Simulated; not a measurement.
# K3Au3Sb2, r2SCAN: a self-consistent calculation at fixed positions

Program: an electronic-structure code (development build), plane waves with its own PAW datasets. The cell is a slab in vacuum. It was generated, and needn't be a real material.

## Input

Lengths are in Å, energies in eV and positions fractional. Keys for the starting density, mixing and convergence are left out.

```yaml
crystal:
  lattice:
    - [6.146537, 0.0, 0.0]
    - [-3.077576, 5.440094, 0.0]
    - [0.0, 0.0, 22.54316806]
  atoms:
    - { symbol: K, position: [0.247372, 0.840007, 0.62294563] }
    - { symbol: Au, position: [0.420966, 0.157589, 0.45616347] }
    - { symbol: Au, position: [0.94779, 0.699597, 0.45918544] }
    - { symbol: Au, position: [0.421846, 0.649353, 0.46894363] }
    - { symbol: Sb, position: [0.221654, 0.799895, 0.37705437] }
    - { symbol: Sb, position: [0.568847, 0.487356, 0.54272534] }
    - { symbol: K, position: [0.926003, 0.189551, 0.53297523] }
    - { symbol: K, position: [0.945201, 0.168481, 0.38501716] }
kpoints:
  mp_grid: { grid: [4, 4, 1], shift: [0.5, 0.0, 0.0] }
magnetization:
  spin_polarized: false
scf:
  occupations: { method: fermi_dirac, width: 0.1372 }
  lower_state_search: "off"
hamiltonian:
  pseudopotentials: { kind: paw }
  xc: r2scan
efield:
  axis: 3
  dipole_correction: true
basis:
  ecutwfc: 500
```

## Result

- Free energy: -57117.9980 eV per cell, -7139.7498 eV per atom (its zero depends on the PAW datasets)
- Energy extrapolated to zero smearing: -57117.9639 eV per cell
- Valence electrons: 114
- k-points at the start of the run: 8
- Spin: not polarised

Electrons near each atom are the smooth valence density's integral over a sphere (radii in Å: K 1.40, Au 1.40, Sb 1.40). The spheres may overlap, only waves up to 11 Å⁻¹ are summed, and the values aren't ionic charges.

| Atom | Electrons |
|---|---|
| K 1 | 7.78 |
| Au 2 | 17.91 |
| Au 3 | 18.02 |
| Au 4 | 18.02 |
| Sb 5 | 13.34 |
| Sb 6 | 13.39 |
| K 7 | 7.85 |
| K 8 | 7.83 |

Long-wave Fourier components of the smooth valence density, as its integral over the cell times exp(-iG·r), in electrons:

| h k l | d, Å | Re | Im |
|---|---|---|---|
| 0 0 1 | 22.543 | -101 | -17.9 |
| 0 0 2 | 11.272 | 70.5 | 29.2 |
| 0 0 3 | 7.514 | -36.0 | -30.9 |
| 0 0 4 | 5.636 | 11.6 | 25.7 |
| 0 1 0 | 5.440 | -4.63 | 19.1 |
| 1 -1 0 | 5.353 | -4.21 | -18.3 |
| 1 0 0 | 5.350 | -9.35 | -18.7 |
| 0 1 1 | 5.288 | 11.6 | -19.8 |
| 0 1 -1 | 5.288 | 2.68 | -10.9 |
| 1 -1 1 | 5.209 | -1.88 | 21.6 |
| 1 -1 -1 | 5.209 | 2.15 | 10.6 |
| 1 0 1 | 5.205 | 4.55 | 8.83 |
| 1 0 -1 | 5.205 | 17.3 | 18.4 |
| 0 1 2 | 4.899 | -20.9 | 13.8 |

This state isn't known to be the ground state.
